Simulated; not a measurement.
# Cl2Bi2Ca2, PBE: a self-consistent calculation at fixed positions

Program: an electronic-structure code (development build), plane waves with its own PAW datasets. The cell is a known structure type with other elements put in, then strained and with its atoms displaced. It was generated, and needn't be a real material.

## Input

Lengths are in Å, energies in eV and positions fractional. Keys for the starting density, mixing and convergence are left out.

```yaml
crystal:
  lattice:
    - [4.50622, -0.040016, 0.008196]
    - [-0.040016, 4.439595, 0.005929]
    - [0.014577, 0.010545, 8.052643]
  atoms:
    - { symbol: Cl, position: [0.226864, 0.251777, 0.658584] }
    - { symbol: Cl, position: [0.732709, 0.737464, 0.347264] }
    - { symbol: Bi, position: [0.738305, 0.254032, 0.008961] }
    - { symbol: Bi, position: [0.235539, 0.73891, 0.010204] }
    - { symbol: Ca, position: [0.243416, 0.271936, 0.201775] }
    - { symbol: Ca, position: [0.758789, 0.772935, 0.799169] }
kpoints:
  mp_grid: { grid: [4, 4, 3], shift: [0.0, 0.0, 0.5] }
magnetization:
  spin_polarized: false
scf:
  occupations: { method: fermi_dirac, width: 0.0133 }
  lower_state_search: "off"
hamiltonian:
  pseudopotentials: { kind: paw }
  xc: pbe
basis:
  ecutwfc: 420
```

## Result

- Free energy: -30587.4314 eV per cell, -5097.9052 eV per atom (its zero depends on the PAW datasets)
- Energy extrapolated to zero smearing: -30587.4283 eV per cell
- Valence electrons: 64
- k-points at the start of the run: 26
- Spin: not polarised

Electrons near each atom are the smooth valence density's integral over a sphere (radii in Å: Cl 1.28, Bi 1.40, Ca 1.40). The spheres may overlap, only waves up to 11 Å⁻¹ are summed, and the values aren't ionic charges.

| Atom | Electrons |
|---|---|
| Cl 1 | 6.16 |
| Cl 2 | 6.16 |
| Bi 3 | 13.19 |
| Bi 4 | 13.20 |
| Ca 5 | 8.80 |
| Ca 6 | 8.66 |

Long-wave Fourier components of the smooth valence density, as its integral over the cell times exp(-iG·r), in electrons:

| h k l | d, Å | Re | Im |
|---|---|---|---|
| 0 0 1 | 8.053 | 25.2 | -1.53 |
| 1 0 0 | 4.506 | 1.10 | 0.02 |
| 0 1 0 | 4.439 | -1.47 | -0.07 |
| 0 0 2 | 4.026 | 5.51 | -2.28 |
| 1 0 1 | 3.938 | -4.78 | 1.00 |
| 1 0 -1 | 3.926 | 5.37 | -1.21 |
| 0 1 1 | 3.892 | -5.41 | 2.03 |
| 0 1 -1 | 3.883 | 4.03 | -2.29 |
| 1 -1 0 | 3.191 | 2.37 | 1.27 |
| 1 1 0 | 3.134 | -2.32 | 2.26 |
| 1 0 2 | 3.008 | -13.7 | -0.48 |
| 1 0 -2 | 2.997 | 12.9 | 1.13 |
| 0 1 2 | 2.986 | -13.5 | 1.11 |
| 0 1 -2 | 2.978 | 12.2 | -0.55 |

This state isn't known to be the ground state.
